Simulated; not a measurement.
# TmRu2Ge2, a composed functional: a self-consistent calculation at fixed positions

Program: an electronic-structure code (development build), plane waves with its own PAW datasets. The cell is strained, with displaced atoms. It was generated, and needn't be a real material.

## Input

Lengths are in Å, energies in eV and positions fractional. Keys for the starting density, mixing and convergence are left out.

```yaml
crystal:
  lattice:
    - [-0.061443, 4.21265, 0.036788]
    - [4.218699, -0.061443, 0.061223]
    - [2.007257, 2.032718, -4.726923]
  atoms:
    - { symbol: Tm, position: [0.016458, 0.996302, 0.999873] }
    - { symbol: Ru, position: [0.730371, 0.24442, 0.524235] }
    - { symbol: Ru, position: [0.251603, 0.743612, 0.497978] }
    - { symbol: Ge, position: [0.371853, 0.369333, 0.243846] }
    - { symbol: Ge, position: [0.619421, 0.627527, 0.741062] }
kpoints:
  mp_grid: { grid: [5, 5, 4], shift: [0.0, 0.0, 0.5] }
magnetization:
  spin_polarized: false
scf:
  occupations: { method: fermi_dirac }
  lower_state_search: "off"
hamiltonian:
  pseudopotentials: { kind: paw }
  xc: { exchange: b88, correlation: lyp }
basis:
  ecutwfc: 420
```

## Result

- Free energy: -33331.5026 eV per cell, -6666.3005 eV per atom (its zero depends on the PAW datasets)
- Energy extrapolated to zero smearing: -33331.2787 eV per cell
- Valence electrons: 83
- k-points at the start of the run: 50
- Spin: not polarised

Electrons near each atom are the smooth valence density's integral over a sphere (radii in Å: Tm 1.40, Ru 1.40, Ge 1.40). The spheres may overlap, only waves up to 11 Å⁻¹ are summed, and the values aren't ionic charges.

| Atom | Electrons |
|---|---|
| Tm 1 | 20.92 |
| Ru 2 | 15.47 |
| Ru 3 | 15.46 |
| Ge 4 | 13.56 |
| Ge 5 | 13.81 |

Long-wave Fourier components of the smooth valence density, as its integral over the cell times exp(-iG·r), in electrons:

| h k l | d, Å | Re | Im |
|---|---|---|---|
| 0 0 1 | 4.774 | -6.85 | 1.83 |
| 0 1 0 | 3.900 | 2.70 | 0.26 |
| 1 0 0 | 3.879 | 0.53 | -2.38 |
| 1 0 1 | 3.827 | 2.14 | -2.97 |
| 0 1 1 | 3.815 | 4.08 | -0.53 |
| 1 -1 0 | 3.024 | 15.7 | -2.04 |
| 1 1 1 | 2.936 | 15.6 | -0.08 |
| 0 1 -1 | 2.577 | 26.0 | -0.30 |
| 1 -1 1 | 2.564 | 29.9 | -2.68 |
| 1 0 -1 | 2.562 | 29.1 | -1.42 |
| 1 -1 -1 | 2.545 | 30.6 | -0.39 |
| 1 1 0 | 2.539 | 30.0 | 0.37 |
| 1 0 2 | 2.517 | 28.1 | -0.03 |
| 0 1 2 | 2.504 | 23.5 | 1.89 |

This state isn't known to be the ground state.
